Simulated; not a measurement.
# MnO6MoBa2, a composed functional: a self-consistent calculation at fixed positions

Program: an electronic-structure code (development build), plane waves with its own PAW datasets. The cell is strained, with displaced atoms. It was generated, and needn't be a real material.

## Input

Lengths are in Å, energies in eV and positions fractional. Keys for the starting density, mixing and convergence are left out.

```yaml
crystal:
  lattice:
    - [-0.075984, 4.043926, 3.859554]
    - [4.078835, -0.138315, 3.921885]
    - [3.976528, 4.00395, -0.036008]
  atoms:
    - { symbol: Mn, position: [0.007526, 0.987703, 0.004632] }
    - { symbol: O, position: [0.756746, 0.261599, 0.262668] }
    - { symbol: O, position: [0.27455, 0.725089, 0.270942] }
    - { symbol: O, position: [0.259224, 0.717236, 0.741875] }
    - { symbol: O, position: [0.739709, 0.269957, 0.733658] }
    - { symbol: O, position: [0.258854, 0.266455, 0.743916] }
    - { symbol: O, position: [0.727196, 0.729956, 0.278471] }
    - { symbol: Mo, position: [0.497724, 0.50524, 0.47768] }
    - { symbol: Ba, position: [0.257055, 0.246159, 0.257366] }
    - { symbol: Ba, position: [0.756459, 0.769129, 0.750621] }
kpoints:
  mp_grid: { grid: [4, 4, 4], shift: [0.5, 0.5, 0.5] }
magnetization:
  spin_polarized: false
scf:
  occupations: { method: fermi_dirac, width: 0.0287 }
  lower_state_search: "off"
hamiltonian:
  pseudopotentials: { kind: paw }
  xc: { exchange: r2scan, correlation: pbesol }
basis:
  ecutwfc: 500
```

## Result

- Free energy: -24259.6474 eV per cell, -2425.9647 eV per atom (its zero depends on the PAW datasets)
- Energy extrapolated to zero smearing: -24259.6340 eV per cell
- Valence electrons: 85
- k-points at the start of the run: 32
- Spin: not polarised

Electrons near each atom are the smooth valence density's integral over a sphere (radii in Å: Mn 1.40, O 0.95, Mo 1.40, Ba 1.40). The spheres may overlap, only waves up to 11 Å⁻¹ are summed, and the values aren't ionic charges.

| Atom | Electrons |
|---|---|
| Mn 1 | 14.36 |
| O 2 | 5.79 |
| O 3 | 5.88 |
| O 4 | 5.77 |
| O 5 | 5.73 |
| O 6 | 5.80 |
| O 7 | 5.86 |
| Mo 8 | 14.40 |
| Ba 9 | 7.41 |
| Ba 10 | 7.42 |

Long-wave Fourier components of the smooth valence density, as its integral over the cell times exp(-iG·r), in electrons:

| h k l | d, Å | Re | Im |
|---|---|---|---|
| 0 1 0 | 4.756 | -1.29 | 1.03 |
| 1 0 0 | 4.657 | -0.19 | -0.68 |
| 0 0 1 | 4.603 | -1.09 | -1.50 |
| 1 1 1 | 4.547 | -2.45 | -0.99 |
| 1 0 1 | 4.089 | 21.4 | 0.95 |
| 0 1 1 | 4.063 | 21.4 | 1.24 |
| 1 1 0 | 3.908 | 21.4 | 0.41 |
| 1 -1 0 | 2.947 | 15.5 | 0.97 |
| 0 1 -1 | 2.860 | 14.9 | -0.56 |
| 1 2 1 | 2.825 | 14.9 | -0.36 |
| 1 1 2 | 2.821 | 14.4 | 0.57 |
| 1 0 -1 | 2.808 | 14.4 | -2.09 |
| 2 1 1 | 2.791 | 14.1 | -0.34 |
| 1 -1 1 | 2.503 | 3.90 | -2.71 |

This state isn't known to be the ground state.
